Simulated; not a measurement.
# Pt6Pu2, PBE: a self-consistent calculation at fixed positions

Program: an electronic-structure code (development build), plane waves with its own PAW datasets. The cell matches entry 1523570 of the Crystallography Open Database, at 1.046 times its volume per atom.

## Input

Lengths are in Å, energies in eV and positions fractional. Keys for the starting density, mixing and convergence are left out.

```yaml
crystal:
  lattice:
    - [4.16691017, 0.0, 4.16691017]
    - [0.0, 4.16691017, 0.0]
    - [4.16691017, 0.0, -4.16691017]
  atoms:
    - { symbol: Pt, position: [0.25, 0.5, 0.75] }
    - { symbol: Pt, position: [0.75, 0.5, 0.25] }
    - { symbol: Pt, position: [0.0, 0.0, 0.5] }
    - { symbol: Pt, position: [0.5, 0.0, 0.0] }
    - { symbol: Pt, position: [0.25, 0.5, 0.25] }
    - { symbol: Pt, position: [0.75, 0.5, 0.75] }
    - { symbol: Pu, position: [0.0, 0.0, 0.0] }
    - { symbol: Pu, position: [0.5, 0.0, 0.5] }
kpoints:
  mp_grid: { grid: [3, 4, 3], shift: [0.0, 0.0, 0.0] }
magnetization:
  spin_polarized: true
scf:
  occupations: { method: fermi_dirac }
hamiltonian:
  pseudopotentials: { kind: paw }
  xc: pbe
basis:
  ecutwfc: 420
```

## Result

- Free energy: -105287.5044 eV per cell, -13160.9381 eV per atom (its zero depends on the PAW datasets)
- Energy extrapolated to zero smearing: -105287.1844 eV per cell
- Valence electrons: 140
- k-points at the start of the run: 9
- Spin: collinear
- Total spin moment of the cell: about 8.9 μB

Electrons near each atom are the smooth valence density's integral over a sphere (radii in Å: Pt 1.40, Pu 1.40). The spheres may overlap, only waves up to 11 Å⁻¹ are summed, and the values aren't ionic charges. The spin moments are the program's own, from other spheres that don't overlap.

| Atom | Electrons | Spin moment, μB |
|---|---|---|
| Pt 1 | 16.97 | -0.08 |
| Pt 2 | 16.97 | -0.08 |
| Pt 3 | 16.97 | -0.08 |
| Pt 4 | 16.97 | -0.08 |
| Pt 5 | 16.97 | -0.08 |
| Pt 6 | 16.97 | -0.08 |
| Pu 7 | 13.40 | 4.45 |
| Pu 8 | 13.40 | 4.45 |

Long-wave Fourier components of the smooth valence density, as the integral over the cell of the density times exp(-iG·r), in electrons:

| h k l | d, Å | Re | Im |
|---|---|---|---|
| 0 1 0 | 4.167 | -6.54 | 0.00 |
| 1 0 1 | 4.167 | -6.56 | 0.00 |
| 1 0 -1 | 4.167 | -6.56 | 0.00 |
| 0 0 2 | 2.946 | -6.88 | 0.00 |
| 1 1 1 | 2.946 | -6.87 | 0.00 |
| 1 1 -1 | 2.946 | -6.87 | 0.00 |
| 1 -1 1 | 2.946 | -6.87 | 0.00 |
| 1 -1 -1 | 2.946 | -6.87 | 0.00 |
| 2 0 0 | 2.946 | -6.88 | 0.00 |
| 0 1 2 | 2.406 | 61.1 | 0.00 |
| 0 1 -2 | 2.406 | 61.1 | 0.00 |
| 2 1 0 | 2.406 | 61.1 | 0.00 |
| 2 -1 0 | 2.406 | 61.1 | 0.00 |
| 0 2 0 | 2.083 | 48.6 | 0.00 |

This state isn't known to be the ground state. An open f shell has many self-consistent states, and a run often ends in a higher one.
